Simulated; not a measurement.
# Cu2NbSnS4, PBE: a self-consistent calculation at fixed positions

Program: an electronic-structure code (development build), plane waves with its own PAW datasets. The cell is a known structure type with other elements put in, then strained and with its atoms displaced. It was generated, and needn't be a real material.

## Input

Lengths are in Å, energies in eV and positions fractional. Keys for the starting density, mixing and convergence are left out.

```yaml
crystal:
  lattice:
    - [0.005531, 5.471488, -0.046432]
    - [5.335071, 0.005531, 0.012096]
    - [2.658226, 2.784861, -5.19087]
  atoms:
    - { symbol: Cu, position: [0.98516, 0.030032, 0.019578] }
    - { symbol: Cu, position: [0.6763, 0.286861, 0.535463] }
    - { symbol: Nb, position: [0.229444, 0.796627, 0.5123] }
    - { symbol: Sn, position: [0.566092, 0.458294, 0.986587] }
    - { symbol: S, position: [0.342865, 0.883942, 0.742042] }
    - { symbol: S, position: [0.186959, 0.159202, 0.199933] }
    - { symbol: S, position: [0.870222, 0.337591, 0.74586] }
    - { symbol: S, position: [0.663271, 0.664007, 0.275134] }
kpoints:
  mp_grid: { grid: [4, 4, 4], shift: [0.5, 0.5, 0.5] }
magnetization:
  spin_polarized: false
scf:
  occupations: { method: fermi_dirac }
  lower_state_search: "off"
hamiltonian:
  pseudopotentials: { kind: paw }
  xc: pbe
basis:
  ecutwfc: 420
```

## Result

- Free energy: -27432.8628 eV per cell, -3429.1079 eV per atom (its zero depends on the PAW datasets)
- Energy extrapolated to zero smearing: -27432.7929 eV per cell
- Valence electrons: 89
- k-points at the start of the run: 32
- Spin: not polarised

Electrons near each atom are the smooth valence density's integral over a sphere (radii in Å: Cu 1.40, Nb 1.40, Sn 1.40, S 1.32). The spheres may overlap, only waves up to 11 Å⁻¹ are summed, and the values aren't ionic charges.

| Atom | Electrons |
|---|---|
| Cu 1 | 19.07 |
| Cu 2 | 18.99 |
| Nb 3 | 11.87 |
| Sn 4 | 12.95 |
| S 5 | 5.80 |
| S 6 | 5.88 |
| S 7 | 5.98 |
| S 8 | 5.69 |

Long-wave Fourier components of the smooth valence density, as its integral over the cell times exp(-iG·r), in electrons:

| h k l | d, Å | Re | Im |
|---|---|---|---|
| 0 0 1 | 5.173 | 1.73 | 3.67 |
| 1 0 1 | 4.872 | 11.4 | -4.05 |
| 1 0 0 | 4.802 | 0.50 | 10.7 |
| 0 1 0 | 4.751 | 6.11 | -13.7 |
| 0 1 1 | 4.733 | 11.7 | -3.52 |
| 1 1 1 | 3.824 | 1.69 | 2.82 |
| 1 -1 0 | 3.816 | 3.05 | -16.1 |
| 1 -1 1 | 3.094 | 41.6 | -4.11 |
| 1 1 2 | 3.088 | 43.6 | -0.14 |
| 1 1 0 | 3.062 | 42.2 | -10.6 |
| 1 -1 -1 | 3.048 | 35.3 | 25.5 |
| 1 0 2 | 2.941 | 3.81 | 6.70 |
| 0 1 -1 | 2.902 | 5.24 | 4.07 |
| 1 0 -1 | 2.895 | 15.3 | 0.57 |

This state isn't known to be the ground state.
